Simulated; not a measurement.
# Zn2C2O6, PBE0: a self-consistent calculation at fixed positions

Program: an electronic-structure code (development build), plane waves with its own PAW datasets. The cell is strained, with displaced atoms. It was generated, and needn't be a real material.

## Input

Lengths are in Å, energies in eV and positions fractional. Keys for the starting density, mixing and convergence are left out.

```yaml
crystal:
  lattice:
    - [4.669194, -0.004109, -0.015877]
    - [-2.338156, 4.03918, -0.011713]
    - [-2.352874, 1.323337, 5.037076]
  atoms:
    - { symbol: Zn, position: [0.970497, 0.994198, 0.971355] }
    - { symbol: Zn, position: [0.503098, 0.505865, 0.505697] }
    - { symbol: C, position: [0.259574, 0.809459, 0.696377] }
    - { symbol: C, position: [0.800885, 0.277658, 0.304215] }
    - { symbol: O, position: [0.550996, 0.763391, 0.710654] }
    - { symbol: O, position: [0.247428, 0.064281, 0.718475] }
    - { symbol: O, position: [0.942993, 0.463151, 0.715951] }
    - { symbol: O, position: [0.489212, 0.245912, 0.231533] }
    - { symbol: O, position: [0.745985, 0.945978, 0.27049] }
    - { symbol: O, position: [0.028648, 0.547213, 0.225286] }
kpoints:
  mp_grid: { grid: [3, 3, 2], shift: [0, 0, 0] }
magnetization:
  spin_polarized: false
scf:
  occupations: { method: fermi_dirac, width: 0.0406 }
hamiltonian:
  pseudopotentials: { kind: paw }
  xc: pbe0
basis:
  ecutwfc: 420
```

## Result

The hybrid ran on the mesh above. Its free energy and density were then corrected to a 5×5×4 mesh, by adding the change that a PBE run showed between the two meshes.

- Free energy: -10538.6315 eV per cell, -1053.8632 eV per atom (its zero depends on the PAW datasets)
- Valence electrons: 68
- k-points at the start of the run: 10
- Spin: not polarised

Electrons near each atom are the smooth valence density's integral over a sphere (radii in Å: Zn 1.40, C 1.06, O 0.95). The spheres may overlap, only waves up to 11 Å⁻¹ are summed, and the values aren't ionic charges.

| Atom | Electrons |
|---|---|
| Zn 1 | 11.30 |
| Zn 2 | 12.00 |
| C 3 | 4.73 |
| C 4 | 5.55 |
| O 5 | 5.84 |
| O 6 | 6.00 |
| O 7 | 5.73 |
| O 8 | 5.98 |
| O 9 | 5.76 |
| O 10 | 6.07 |

Long-wave Fourier components of the smooth valence density, as the integral over the cell of the density times exp(-iG·r), in electrons:

| h k l | d, Å | Re | Im |
|---|---|---|---|
| 0 0 1 | 5.035 | -4.94 | 1.75 |
| 0 1 0 | 3.910 | 0.63 | 0.55 |
| 1 -1 -1 | 3.908 | 0.37 | -3.63 |
| 1 0 0 | 3.891 | 0.22 | 4.06 |
| 1 0 -1 | 3.578 | 8.77 | 0.11 |
| 1 -1 0 | 3.564 | 8.72 | 0.05 |
| 0 1 1 | 3.546 | 8.73 | 1.29 |
| 0 1 -1 | 2.771 | 21.0 | -3.05 |
| 1 -1 -2 | 2.762 | 24.8 | -1.75 |
| 1 0 1 | 2.744 | 23.3 | 1.59 |
| 0 0 2 | 2.518 | -9.74 | -3.92 |
| 1 0 -2 | 2.432 | 3.01 | -3.40 |
| 1 -1 1 | 2.419 | 0.29 | 2.78 |
| 0 1 2 | 2.408 | 0.69 | 5.58 |

This state isn't known to be the ground state.
